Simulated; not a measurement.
# V2Pd4, a composed functional: a self-consistent calculation at fixed positions

Program: an electronic-structure code (development build), plane waves with its own PAW datasets. The cell is strained, with displaced atoms. It was generated, and needn't be a real material.

## Input

Lengths are in Å, energies in eV and positions fractional. Keys for the starting density, mixing and convergence are left out.

```yaml
crystal:
  lattice:
    - [2.891111, 0.057784, 4.005682]
    - [2.624764, 0.015782, -3.810412]
    - [1.367556, 4.327599, -1.882111]
  atoms:
    - { symbol: V, position: [0.002886, 0.01789, 0.014578] }
    - { symbol: V, position: [0.503471, 0.487303, 0.983485] }
    - { symbol: Pd, position: [0.480623, 0.174332, 0.629014] }
    - { symbol: Pd, position: [0.039099, 0.663043, 0.652811] }
    - { symbol: Pd, position: [0.002481, 0.352713, 0.316185] }
    - { symbol: Pd, position: [0.458367, 0.775665, 0.341667] }
kpoints:
  mp_grid: { grid: [4, 5, 4], shift: [0.0, 0.5, 0.5] }
magnetization:
  spin_polarized: false
scf:
  occupations: { method: fermi_dirac, width: 0.0108 }
  lower_state_search: "off"
hamiltonian:
  pseudopotentials: { kind: paw }
  xc: { exchange: r2scan, correlation: pbe }
basis:
  ecutwfc: 500
```

## Result

- Free energy: -33774.4295 eV per cell, -5629.0716 eV per atom (its zero depends on the PAW datasets)
- Energy extrapolated to zero smearing: -33774.4283 eV per cell
- Valence electrons: 98
- k-points at the start of the run: 40
- Spin: not polarised

Electrons near each atom are the smooth valence density's integral over a sphere (radii in Å: V 1.40, Pd 1.40). The spheres may overlap, only waves up to 11 Å⁻¹ are summed, and the values aren't ionic charges.

| Atom | Electrons |
|---|---|
| V 1 | 11.96 |
| V 2 | 11.95 |
| Pd 3 | 17.44 |
| Pd 4 | 17.48 |
| Pd 5 | 17.47 |
| Pd 6 | 17.54 |

Long-wave Fourier components of the smooth valence density, as the integral over the cell of the density times exp(-iG·r), in electrons:

| h k l | d, Å | Re | Im |
|---|---|---|---|
| 1 0 0 | 4.652 | 0.16 | -9.49 |
| 0 0 1 | 4.318 | -11.6 | -2.90 |
| 0 1 1 | 3.914 | 2.44 | -0.61 |
| 0 1 0 | 3.867 | -6.94 | 0.20 |
| 1 -1 0 | 3.567 | -8.63 | 0.97 |
| 1 -1 -1 | 3.543 | -3.54 | 2.16 |
| 1 0 1 | 3.209 | 3.75 | 2.46 |
| 1 0 -1 | 3.123 | 2.38 | 6.44 |
| 1 1 1 | 2.642 | -8.29 | -4.93 |
| 1 1 0 | 2.603 | 0.44 | -0.55 |
| 0 1 2 | 2.419 | 0.92 | -7.57 |
| 0 1 -1 | 2.386 | 0.86 | -3.87 |
| 2 -1 0 | 2.340 | -5.24 | 5.93 |
| 1 -1 1 | 2.327 | 48.3 | 2.51 |

This state isn't known to be the ground state.
